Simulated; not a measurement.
# La8Pb4, r2SCAN: a self-consistent calculation at fixed positions

Program: an electronic-structure code (development build), plane waves with its own PAW datasets. The cell is a known structure type with other elements put in, then strained and with its atoms displaced. It was generated, and needn't be a real material.

## Input

Lengths are in Å, energies in eV and positions fractional. Keys for the starting density, mixing and convergence are left out.

```yaml
crystal:
  lattice:
    - [7.979769, 0.019624, 0.0017]
    - [0.023231, 9.282221, -0.082514]
    - [0.000998, -0.040927, 4.590737]
  atoms:
    - { symbol: La, position: [0.851502, 0.076972, 0.247388] }
    - { symbol: La, position: [0.149566, 0.913448, 0.749239] }
    - { symbol: La, position: [0.364134, 0.424412, 0.255564] }
    - { symbol: La, position: [0.641889, 0.573399, 0.752168] }
    - { symbol: La, position: [0.479186, 0.844068, 0.256772] }
    - { symbol: La, position: [0.520067, 0.170221, 0.749919] }
    - { symbol: La, position: [0.975803, 0.65993, 0.236455] }
    - { symbol: La, position: [0.015272, 0.331694, 0.747971] }
    - { symbol: Pb, position: [0.268798, 0.088117, 0.255454] }
    - { symbol: Pb, position: [0.740234, 0.909079, 0.751661] }
    - { symbol: Pb, position: [0.76145, 0.409263, 0.252465] }
    - { symbol: Pb, position: [0.241142, 0.586228, 0.753326] }
kpoints:
  mp_grid: { grid: [3, 2, 4], shift: [0.0, 0.0, 0.5] }
magnetization:
  spin_polarized: false
scf:
  occupations: { method: fermi_dirac, width: 0.0353 }
  lower_state_search: "off"
hamiltonian:
  pseudopotentials: { kind: paw }
  xc: r2scan
basis:
  ecutwfc: 500
```

## Result

- Free energy: -97802.0022 eV per cell, -8150.1668 eV per atom (its zero depends on the PAW datasets)
- Energy extrapolated to zero smearing: -97801.9671 eV per cell
- Valence electrons: 144
- k-points at the start of the run: 12
- Spin: not polarised

Electrons near each atom are the smooth valence density's integral over a sphere (radii in Å: La 1.40, Pb 1.40). The spheres may overlap, only waves up to 11 Å⁻¹ are summed, and the values aren't ionic charges.

| Atom | Electrons |
|---|---|
| La 1 | 8.43 |
| La 2 | 8.42 |
| La 3 | 8.45 |
| La 4 | 8.45 |
| La 5 | 8.38 |
| La 6 | 8.35 |
| La 7 | 8.35 |
| La 8 | 8.33 |
| Pb 9 | 12.51 |
| Pb 10 | 12.50 |
| Pb 11 | 12.55 |
| Pb 12 | 12.51 |

Long-wave Fourier components of the smooth valence density, as its integral over the cell times exp(-iG·r), in electrons:

| h k l | d, Å | Re | Im |
|---|---|---|---|
| 0 1 0 | 9.281 | -0.41 | -0.46 |
| 1 0 0 | 7.980 | -1.60 | 0.73 |
| 1 1 0 | 6.066 | -1.27 | 0.45 |
| 1 -1 0 | 6.036 | -2.84 | -1.07 |
| 0 2 0 | 4.641 | 21.4 | 1.21 |
| 0 0 1 | 4.590 | -0.06 | 0.04 |
| 0 1 -1 | 4.144 | 11.1 | 1.47 |
| 0 1 1 | 4.086 | -12.0 | 0.12 |
| 1 2 0 | 4.020 | -17.9 | -0.42 |
| 1 -2 0 | 4.003 | 15.3 | -0.18 |
| 2 0 0 | 3.990 | -21.0 | 2.21 |
| 1 0 1 | 3.980 | 1.31 | 1.08 |
| 1 0 -1 | 3.978 | 0.39 | -0.05 |
| 1 1 -1 | 3.680 | 17.1 | -0.03 |

This state isn't known to be the ground state.
